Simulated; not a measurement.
# In2LiRu, a composed functional: a self-consistent calculation at fixed positions

Program: an electronic-structure code (development build), plane waves with its own PAW datasets. The cell is strained, with displaced atoms. It was generated, and needn't be a real material.

## Input

Lengths are in Å, energies in eV and positions fractional. Keys for the starting density, mixing and convergence are left out.

```yaml
crystal:
  lattice:
    - [0.055203, 3.365525, 3.227927]
    - [3.268854, 0.170412, 3.112718]
    - [3.448077, 3.42954, -0.008812]
  atoms:
    - { symbol: In, position: [0.224779, 0.175008, 0.296865], spin: 0.0 }
    - { symbol: In, position: [0.701959, 0.7535, 0.777429], spin: 0.0 }
    - { symbol: Li, position: [0.921846, 0.965324, 0.069097], spin: 0.0 }
    - { symbol: Ru, position: [0.592547, 0.432199, 0.460976], spin: 2.0 }
kpoints:
  mp_grid: { grid: [5, 5, 5], shift: [0, 0, 0] }
magnetization:
  spin_polarized: true
scf:
  occupations: { method: fermi_dirac }
hamiltonian:
  pseudopotentials: { kind: paw }
  xc:
    exchange: pbe
    correlation: pbe
    exx: { coeff: 0.493, omega: 0.313 }
basis:
  ecutwfc: 420
```

## Result

- Free energy: -17298.0076 eV per cell, -4324.5019 eV per atom (its zero depends on the PAW datasets)
- Energy extrapolated to zero smearing: -17297.9890 eV per cell
- Valence electrons: 45
- k-points at the start of the run: 63
- Spin: collinear
- Total spin moment of the cell: about 0.9 μB

Electrons near each atom are the smooth valence density's integral over a sphere (radii in Å: In 1.40, Li 1.40, Ru 1.40). The spheres may overlap, only waves up to 11 Å⁻¹ are summed, and the values aren't ionic charges. The spin moments are the program's own, from other spheres that don't overlap.

| Atom | Electrons | Spin moment, μB |
|---|---|---|
| In 1 | 11.68 | -0.01 |
| In 2 | 11.64 | -0.01 |
| Li 3 | 2.94 | -0.01 |
| Ru 4 | 15.36 | 0.79 |

Long-wave Fourier components of the smooth valence density, as its integral over the cell times exp(-iG·r), in electrons:

| h k l | d, Å | Re | Im |
|---|---|---|---|
| 0 0 1 | 3.866 | -10.6 | -3.59 |
| 1 1 1 | 3.853 | -11.7 | -0.90 |
| 1 0 0 | 3.777 | -9.07 | 7.23 |
| 0 1 0 | 3.599 | -4.09 | -3.30 |
| 0 1 1 | 3.323 | -5.96 | 6.37 |
| 1 0 1 | 3.305 | -4.31 | -3.35 |
| 1 1 0 | 3.172 | -2.48 | -7.23 |
| 1 1 2 | 2.432 | 21.1 | 2.13 |
| 1 0 -1 | 2.341 | 16.3 | 1.22 |
| 2 1 1 | 2.329 | 17.9 | 2.77 |
| 1 -1 0 | 2.264 | 15.8 | -5.30 |
| 1 2 1 | 2.250 | 16.8 | 8.68 |
| 0 1 -1 | 2.249 | 17.5 | 6.89 |
| 0 1 2 | 2.051 | -3.64 | -5.42 |

This state isn't known to be the ground state.
